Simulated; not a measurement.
# Pb2I2Rh2, a composed functional: a self-consistent calculation at fixed positions

Program: an electronic-structure code (development build), plane waves with its own PAW datasets. The cell is a known structure type with other elements put in, at an estimated volume. It was generated, and needn't be a real material.

## Input

Lengths are in Å, energies in eV and positions fractional. Keys for the starting density, mixing and convergence are left out.

```yaml
crystal:
  lattice:
    - [4.223184, 0.0, 0.0]
    - [0.0, 4.223184, 0.0]
    - [0.0, 0.0, 8.770476]
  atoms:
    - { symbol: Pb, position: [0.25, 0.25, 0.16392], spin: 0.0 }
    - { symbol: Pb, position: [0.75, 0.75, 0.83608], spin: 0.0 }
    - { symbol: I, position: [0.25, 0.25, 0.66297], spin: 0.0 }
    - { symbol: I, position: [0.75, 0.75, 0.33703], spin: 0.0 }
    - { symbol: Rh, position: [0.75, 0.25, 0.0], spin: 0.7 }
    - { symbol: Rh, position: [0.25, 0.75, 0.0], spin: 0.7 }
  symmetry: { detect: false, time_reversal: true }
kpoints:
  mp_grid: { grid: [3, 3, 1], shift: [0, 0, 0] }
magnetization:
  spin_polarized: true
scf:
  occupations: { method: fermi_dirac }
hamiltonian:
  pseudopotentials: { kind: paw }
  xc: { preset: r2scan0, exx: 0.08 }
total_charge: -2
basis:
  ecutwfc: 500
```

## Result

The hybrid ran on the mesh above. Its free energy and density were then corrected to a 4×4×2 mesh, by adding the change that an r2SCAN run showed between the two meshes.

- Free energy: -51700.9801 eV per cell, -8616.8300 eV per atom (its zero depends on the PAW datasets)
- Valence electrons: 98
- k-points at the start of the run: 5
- Spin: collinear
- Total spin moment of the cell: about 0.1 μB

Electrons near each atom are the smooth valence density's integral over a sphere (radii in Å: Pb 1.40, I 1.40, Rh 1.40). The spheres may overlap, only waves up to 11 Å⁻¹ are summed, and the values aren't ionic charges. The spin moments are the program's own, from other spheres that don't overlap.

| Atom | Electrons | Spin moment, μB |
|---|---|---|
| Pb 1 | 12.48 | 0.00 |
| Pb 2 | 12.48 | 0.00 |
| I 3 | 15.27 | 0.00 |
| I 4 | 15.27 | 0.00 |
| Rh 5 | 16.72 | 0.05 |
| Rh 6 | 16.72 | 0.05 |

Long-wave Fourier components of the smooth valence density, as its integral over the cell times exp(-iG·r), in electrons:

| h k l | d, Å | Re | Im |
|---|---|---|---|
| 0 0 1 | 8.771 | 28.8 | 0.00 |
| 0 0 2 | 4.385 | 5.84 | 0.00 |
| 0 1 1 | 3.805 | 4.85 | 0.00 |
| 0 1 -1 | 3.805 | -4.85 | 0.00 |
| 1 0 1 | 3.805 | 4.85 | 0.00 |
| 1 0 -1 | 3.805 | -4.85 | 0.00 |
| 0 1 2 | 3.042 | -31.7 | 0.00 |
| 0 1 -2 | 3.042 | 31.7 | 0.00 |
| 1 0 2 | 3.042 | -31.7 | 0.00 |
| 1 0 -2 | 3.042 | 31.7 | 0.00 |
| 1 1 0 | 2.986 | -13.6 | 0.00 |
| 1 -1 0 | 2.986 | 13.6 | 0.00 |
| 0 0 3 | 2.924 | 26.4 | 0.00 |
| 1 1 1 | 2.827 | 23.3 | 0.00 |

This state isn't known to be the ground state.
